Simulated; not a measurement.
# F6ReBr, BLYP with spin-orbit coupling: a self-consistent calculation at fixed positions

Program: an electronic-structure code (development build), plane waves with its own PAW datasets. The cell is a known structure type with other elements put in, then strained and with its atoms displaced. It was generated, and needn't be a real material.

## Input

Lengths are in Å, energies in eV and positions fractional. Keys for the starting density, mixing and convergence are left out.

```yaml
crystal:
  lattice:
    - [3.66165, 2.014089, 2.535264]
    - [-3.770572, 2.011412, 2.695123]
    - [-0.056779, -4.193019, 2.755161]
  atoms:
    - { symbol: F, position: [0.196556, 0.922853, 0.30007] }
    - { symbol: F, position: [0.292144, 0.185491, 0.921011] }
    - { symbol: F, position: [0.929676, 0.302287, 0.194274] }
    - { symbol: F, position: [0.810116, 0.084, 0.713484] }
    - { symbol: F, position: [0.70773, 0.81272, 0.07647] }
    - { symbol: F, position: [0.086776, 0.70647, 0.803625] }
    - { symbol: Re, position: [0.000584, 0.993738, 0.001581] }
    - { symbol: Br, position: [0.508301, 0.511634, 0.496174] }
kpoints:
  mp_grid: { grid: [4, 4, 4], shift: [0.5, 0.0, 0.0] }
magnetization:
  noncollinear: true
  spin_orbit: true
scf:
  occupations: { method: fermi_dirac }
hamiltonian:
  pseudopotentials: { kind: paw_fr }
  xc: blyp
basis:
  ecutwfc: 420
```

## Result

- Free energy: -18575.9482 eV per cell, -2321.9935 eV per atom (its zero depends on the PAW datasets)
- Energy extrapolated to zero smearing: -18575.8676 eV per cell
- Valence electrons: 64
- k-points at the start of the run: 32
- Spin: spinor wavefunctions, with every site's spin moment under 0.01 μB

Electrons near each atom are the smooth valence density's integral over a sphere (radii in Å: F 0.96, Re 1.40, Br 1.40). The spheres may overlap, only waves up to 11 Å⁻¹ are summed, and the values aren't ionic charges.

| Atom | Electrons |
|---|---|
| F 1 | 6.77 |
| F 2 | 6.85 |
| F 3 | 6.71 |
| F 4 | 6.79 |
| F 5 | 6.88 |
| F 6 | 6.73 |
| Re 7 | 16.29 |
| Br 8 | 5.85 |

Long-wave Fourier components of the smooth valence density, as its integral over the cell times exp(-iG·r), in electrons:

| h k l | d, Å | Re | Im |
|---|---|---|---|
| 0 1 0 | 5.013 | 18.5 | 0.66 |
| 0 0 1 | 5.002 | 18.2 | 0.02 |
| 1 0 0 | 4.841 | 18.4 | -0.47 |
| 1 -1 0 | 3.714 | 12.4 | -0.17 |
| 0 1 -1 | 3.613 | 13.2 | -0.44 |
| 1 0 -1 | 3.611 | 12.8 | 0.14 |
| 0 1 1 | 3.472 | 12.5 | 0.27 |
| 1 0 1 | 3.359 | 11.8 | 0.12 |
| 1 1 0 | 3.289 | 11.5 | -0.74 |
| 1 -1 -1 | 3.019 | 10.4 | 0.43 |
| 1 -1 1 | 2.945 | 10.3 | -0.16 |
| 1 1 -1 | 2.848 | 9.99 | -0.14 |
| 1 1 1 | 2.658 | -20.3 | 1.61 |
| 0 2 0 | 2.506 | -1.30 | 0.39 |

A later search on this cell and these settings reached a state 1.1 meV per atom lower, so the state above isn't the ground state.
